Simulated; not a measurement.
# Ca8In4, PBE: a self-consistent calculation at fixed positions

Program: an electronic-structure code (development build), plane waves with its own PAW datasets. The cell is strained, with displaced atoms. It was generated, and needn't be a real material.

## Input

Lengths are in Å, energies in eV and positions fractional. Keys for the starting density, mixing and convergence are left out.

```yaml
crystal:
  lattice:
    - [7.415146, -0.02734, 0.038797]
    - [-0.020186, 5.404846, -0.007579]
    - [0.053276, -0.014096, 9.940292]
  atoms:
    - { symbol: Ca, position: [0.980445, 0.275802, 0.697289] }
    - { symbol: Ca, position: [0.470865, 0.730758, 0.236683] }
    - { symbol: Ca, position: [0.513079, 0.282599, 0.797081] }
    - { symbol: Ca, position: [0.955701, 0.793817, 0.299792] }
    - { symbol: In, position: [0.187962, 0.280269, 0.407983] }
    - { symbol: In, position: [0.324048, 0.732233, 0.897984] }
    - { symbol: In, position: [0.736116, 0.242454, 0.075686] }
    - { symbol: In, position: [0.76567, 0.833825, 0.624846] }
    - { symbol: Ca, position: [0.199653, 0.206092, 0.008936] }
    - { symbol: Ca, position: [0.320268, 0.782074, 0.623917] }
    - { symbol: Ca, position: [0.652733, 0.271301, 0.425049] }
    - { symbol: Ca, position: [0.86225, 0.746081, 0.902998] }
kpoints:
  mp_grid: { grid: [3, 4, 2], shift: [0.5, 0.5, 0.5] }
magnetization:
  spin_polarized: false
scf:
  occupations: { method: fermi_dirac }
  lower_state_search: "off"
hamiltonian:
  pseudopotentials: { kind: paw }
  xc: pbe
basis:
  ecutwfc: 420
```

## Result

- Free energy: -36928.7945 eV per cell, -3077.3995 eV per atom (its zero depends on the PAW datasets)
- Energy extrapolated to zero smearing: -36928.6238 eV per cell
- Valence electrons: 132
- k-points at the start of the run: 12
- Spin: not polarised

Electrons near each atom are the smooth valence density's integral over a sphere (radii in Å: Ca 1.40, In 1.40). The spheres may overlap, only waves up to 11 Å⁻¹ are summed, and the values aren't ionic charges.

| Atom | Electrons |
|---|---|
| Ca 1 | 8.45 |
| Ca 2 | 8.33 |
| Ca 3 | 8.47 |
| Ca 4 | 8.33 |
| In 5 | 11.40 |
| In 6 | 11.60 |
| In 7 | 11.40 |
| In 8 | 11.53 |
| Ca 9 | 8.43 |
| Ca 10 | 8.45 |
| Ca 11 | 8.38 |
| Ca 12 | 8.44 |

Long-wave Fourier components of the smooth valence density, as its integral over the cell times exp(-iG·r), in electrons:

| h k l | d, Å | Re | Im |
|---|---|---|---|
| 0 0 1 | 9.940 | 1.39 | 10.4 |
| 1 0 0 | 7.415 | -1.28 | 2.23 |
| 1 0 1 | 5.974 | -2.85 | -2.78 |
| 1 0 -1 | 5.913 | -4.65 | -0.57 |
| 0 1 0 | 5.405 | 3.53 | -1.21 |
| 0 0 2 | 4.970 | 1.99 | 8.29 |
| 0 1 -1 | 4.754 | 5.99 | -1.22 |
| 0 1 1 | 4.743 | -9.14 | 1.71 |
| 1 -1 0 | 4.383 | 1.56 | 7.69 |
| 1 1 0 | 4.352 | 5.84 | 1.28 |
| 1 0 2 | 4.149 | 18.7 | -3.77 |
| 1 0 -2 | 4.108 | -13.2 | -2.98 |
| 1 -1 1 | 4.023 | -9.63 | -8.11 |
| 1 -1 -1 | 3.998 | -5.10 | -3.05 |

This state isn't known to be the ground state.
